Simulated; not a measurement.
# NaBiCs2Cl6, a composed functional: a self-consistent calculation at fixed positions

Program: an electronic-structure code (development build), plane waves with its own PAW datasets. The cell matches entry 4002957 of the Crystallography Open Database, at 1.020 times its volume per atom.

## Input

Lengths are in Å, energies in eV and positions fractional. Keys for the starting density, mixing and convergence are left out.

```yaml
crystal:
  lattice:
    - [0.0, 5.45825947, 5.45825947]
    - [5.45825947, 0.0, 5.45825947]
    - [5.45825947, 5.45825947, 0.0]
  atoms:
    - { symbol: Na, position: [0.0, 0.0, 0.0] }
    - { symbol: Bi, position: [0.5, 0.5, 0.5] }
    - { symbol: Cs, position: [0.25, 0.25, 0.25] }
    - { symbol: Cs, position: [0.75, 0.75, 0.75] }
    - { symbol: Cl, position: [0.7477, 0.2523, 0.2523] }
    - { symbol: Cl, position: [0.2523, 0.7477, 0.2523] }
    - { symbol: Cl, position: [0.2523, 0.7477, 0.7477] }
    - { symbol: Cl, position: [0.7477, 0.2523, 0.7477] }
    - { symbol: Cl, position: [0.2523, 0.2523, 0.7477] }
    - { symbol: Cl, position: [0.7477, 0.7477, 0.2523] }
kpoints:
  mp_grid: { grid: [3, 3, 3], shift: [0.0, 0.0, 0.0] }
magnetization:
  spin_polarized: false
scf:
  occupations: { method: cold, width: 0.1506 }
  lower_state_search: "off"
hamiltonian:
  pseudopotentials: { kind: paw }
  xc: { exchange: { slater: 0.41, rpw86: 0.59 }, correlation: lda }
basis:
  ecutwfc: 420
```

## Result

- Free energy: -31738.9559 eV per cell, -3173.8956 eV per atom (its zero depends on the PAW datasets)
- Energy extrapolated to zero smearing: -31738.9559 eV per cell
- Valence electrons: 84
- k-points at the start of the run: 4
- Spin: not polarised

Electrons near each atom are the smooth valence density's integral over a sphere (radii in Å: Na 1.40, Bi 1.40, Cs 1.40, Cl 1.28). The spheres may overlap, only waves up to 11 Å⁻¹ are summed, and the values aren't ionic charges.

| Atom | Electrons |
|---|---|
| Na 1 | 8.28 |
| Bi 2 | 12.57 |
| Cs 3 | 6.65 |
| Cs 4 | 6.65 |
| Cl 5 | 6.21 |
| Cl 6 | 6.21 |
| Cl 7 | 6.21 |
| Cl 8 | 6.21 |
| Cl 9 | 6.21 |
| Cl 10 | 6.21 |

Long-wave Fourier components of the smooth valence density, as its integral over the cell times exp(-iG·r), in electrons:

| h k l | d, Å | Re | Im |
|---|---|---|---|
| 0 0 1 | 6.303 | -4.81 | 0.00 |
| 0 1 0 | 6.303 | -4.81 | 0.00 |
| 1 0 0 | 6.303 | -4.81 | 0.00 |
| 1 1 1 | 6.303 | -4.81 | 0.00 |
| 0 1 1 | 5.458 | 18.9 | 0.00 |
| 1 0 1 | 5.458 | 18.9 | 0.00 |
| 1 1 0 | 5.458 | 18.9 | 0.00 |
| 0 1 -1 | 3.860 | 16.4 | 0.00 |
| 1 0 -1 | 3.860 | 16.4 | 0.00 |
| 1 1 2 | 3.860 | 16.4 | 0.00 |
| 1 2 1 | 3.860 | 16.4 | 0.00 |
| 1 -1 0 | 3.860 | 16.4 | 0.00 |
| 2 1 1 | 3.860 | 16.4 | 0.00 |
| 0 1 2 | 3.292 | -1.55 | 0.00 |

This state isn't known to be the ground state.
